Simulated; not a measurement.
# Rb2Br2, PBE: a self-consistent calculation at fixed positions

Program: an electronic-structure code (development build), plane waves with its own PAW datasets. The cell is strained, with displaced atoms. It was generated, and needn't be a real material.

## Input

Lengths are in Å, energies in eV and positions fractional. Keys for the starting density, mixing and convergence are left out.

```yaml
crystal:
  lattice:
    - [-3.545801, 7.021877, 3.465282]
    - [3.484822, -0.022102, 3.448506]
    - [3.480874, 3.487551, -0.018153]
  atoms:
    - { symbol: Rb, position: [0.98932, 0.970025, 0.02534] }
    - { symbol: Rb, position: [0.476482, 0.519662, 0.018364] }
    - { symbol: Br, position: [0.26287, 0.742758, 0.495867] }
    - { symbol: Br, position: [0.759248, 0.247668, 0.488916] }
kpoints:
  mp_grid: { grid: [3, 4, 5], shift: [0.5, 0.5, 0.0] }
magnetization:
  spin_polarized: false
scf:
  occupations: { method: gaussian, width: 0.0137 }
  lower_state_search: "off"
hamiltonian:
  pseudopotentials: { kind: paw }
  xc: pbe
basis:
  ecutwfc: 420
```

## Result

- Free energy: -12108.0529 eV per cell, -3027.0132 eV per atom (its zero depends on the PAW datasets)
- Energy extrapolated to zero smearing: -12108.0529 eV per cell
- Valence electrons: 32
- k-points at the start of the run: 30
- Spin: not polarised

Electrons near each atom are the smooth valence density's integral over a sphere (radii in Å: Rb 1.40, Br 1.40). The spheres may overlap, only waves up to 11 Å⁻¹ are summed, and the values aren't ionic charges.

| Atom | Electrons |
|---|---|
| Rb 1 | 7.45 |
| Rb 2 | 7.46 |
| Br 3 | 6.10 |
| Br 4 | 6.09 |

Long-wave Fourier components of the smooth valence density, as its integral over the cell times exp(-iG·r), in electrons:

| h k l | d, Å | Re | Im |
|---|---|---|---|
| 1 0 0 | 8.095 | -0.08 | -0.60 |
| 1 0 1 | 4.216 | 0.29 | -0.73 |
| 0 1 1 | 4.194 | 0.10 | 1.53 |
| 0 1 0 | 4.182 | -0.20 | 1.79 |
| 2 0 0 | 4.047 | 2.17 | 3.64 |
| 1 -1 0 | 4.034 | 2.18 | 1.71 |
| 0 0 1 | 4.029 | 2.28 | -1.96 |
| 1 1 1 | 4.000 | 2.34 | -0.05 |
| 2 0 1 | 3.505 | 17.3 | 0.08 |
| 1 -1 -1 | 3.498 | 17.0 | 0.94 |
| 1 1 0 | 3.462 | 17.1 | 1.06 |
| 2 -1 0 | 3.224 | 0.63 | -2.15 |
| 1 0 -1 | 3.203 | -0.03 | -0.15 |
| 2 1 1 | 3.184 | 0.13 | 0.47 |

This state isn't known to be the ground state.
